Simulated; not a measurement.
# F6Cr2K2, a composed functional: a self-consistent calculation at fixed positions

Program: an electronic-structure code (development build), plane waves with its own PAW datasets. The cell matches entry 4124105 of the Crystallography Open Database, at 1.015 times its volume per atom.

## Input

Lengths are in Å, energies in eV and positions fractional. Keys for the starting density, mixing and convergence are left out.

```yaml
crystal:
  lattice:
    - [-3.041131, 3.041131, 4.030836]
    - [3.041131, -3.041131, 4.030836]
    - [3.041131, 3.041131, -4.030836]
  atoms:
    - { symbol: F, position: [0.75, 0.25, 0.5] }
    - { symbol: F, position: [0.25, 0.75, 0.5] }
    - { symbol: Cr, position: [0.5, 0.0, 0.5] }
    - { symbol: Cr, position: [0.0, 0.5, 0.5] }
    - { symbol: K, position: [0.25, 0.25, 0.0] }
    - { symbol: K, position: [0.75, 0.75, 0.0] }
    - { symbol: F, position: [0.732, 0.232, 0.964] }
    - { symbol: F, position: [0.232, 0.268, 0.5] }
    - { symbol: F, position: [0.268, 0.768, 0.036] }
    - { symbol: F, position: [0.768, 0.732, 0.5] }
kpoints:
  mp_grid: { grid: [4, 4, 4], shift: [0.5, 0.5, 0.5] }
magnetization:
  spin_polarized: false
scf:
  occupations: { method: fermi_dirac }
  lower_state_search: "off"
hamiltonian:
  pseudopotentials: { kind: paw }
  xc: { exchange: { rpbe: 0.57, b88: 0.43 }, correlation: pbe }
basis:
  ecutwfc: 420
```

## Result

- Free energy: -14715.1408 eV per cell, -1471.5141 eV per atom (its zero depends on the PAW datasets)
- Energy extrapolated to zero smearing: -14714.8928 eV per cell
- Valence electrons: 88
- k-points at the start of the run: 11
- Spin: not polarised

Electrons near each atom are the smooth valence density's integral over a sphere (radii in Å: F 0.96, Cr 1.40, K 1.40). The spheres may overlap, only waves up to 11 Å⁻¹ are summed, and the values aren't ionic charges.

| Atom | Electrons |
|---|---|
| F 1 | 6.73 |
| F 2 | 6.73 |
| Cr 3 | 13.42 |
| Cr 4 | 13.42 |
| K 5 | 7.82 |
| K 6 | 7.82 |
| F 7 | 6.71 |
| F 8 | 6.71 |
| F 9 | 6.71 |
| F 10 | 6.71 |

Long-wave Fourier components of the smooth valence density, as its integral over the cell times exp(-iG·r), in electrons:

| h k l | d, Å | Re | Im |
|---|---|---|---|
| 0 0 1 | 4.301 | -22.2 | 0.00 |
| 1 -1 0 | 4.301 | -22.2 | 0.00 |
| 1 1 -1 | 4.031 | 21.6 | 0.00 |
| 1 -1 1 | 3.041 | 18.5 | 0.00 |
| 1 -1 -1 | 3.041 | 18.5 | 0.00 |
| 0 2 -1 | 2.941 | -17.8 | 0.00 |
| 1 1 0 | 2.941 | -17.8 | 0.00 |
| 1 1 -2 | 2.941 | -17.8 | 0.00 |
| 2 0 -1 | 2.941 | -17.8 | 0.00 |
| 0 1 1 | 2.577 | 4.51 | 0.00 |
| 0 1 -2 | 2.577 | -4.51 | 0.00 |
| 1 0 1 | 2.577 | -4.51 | 0.00 |
| 1 0 -2 | 2.577 | 4.51 | 0.00 |
| 1 -2 0 | 2.577 | -4.51 | 0.00 |

This state isn't known to be the ground state.
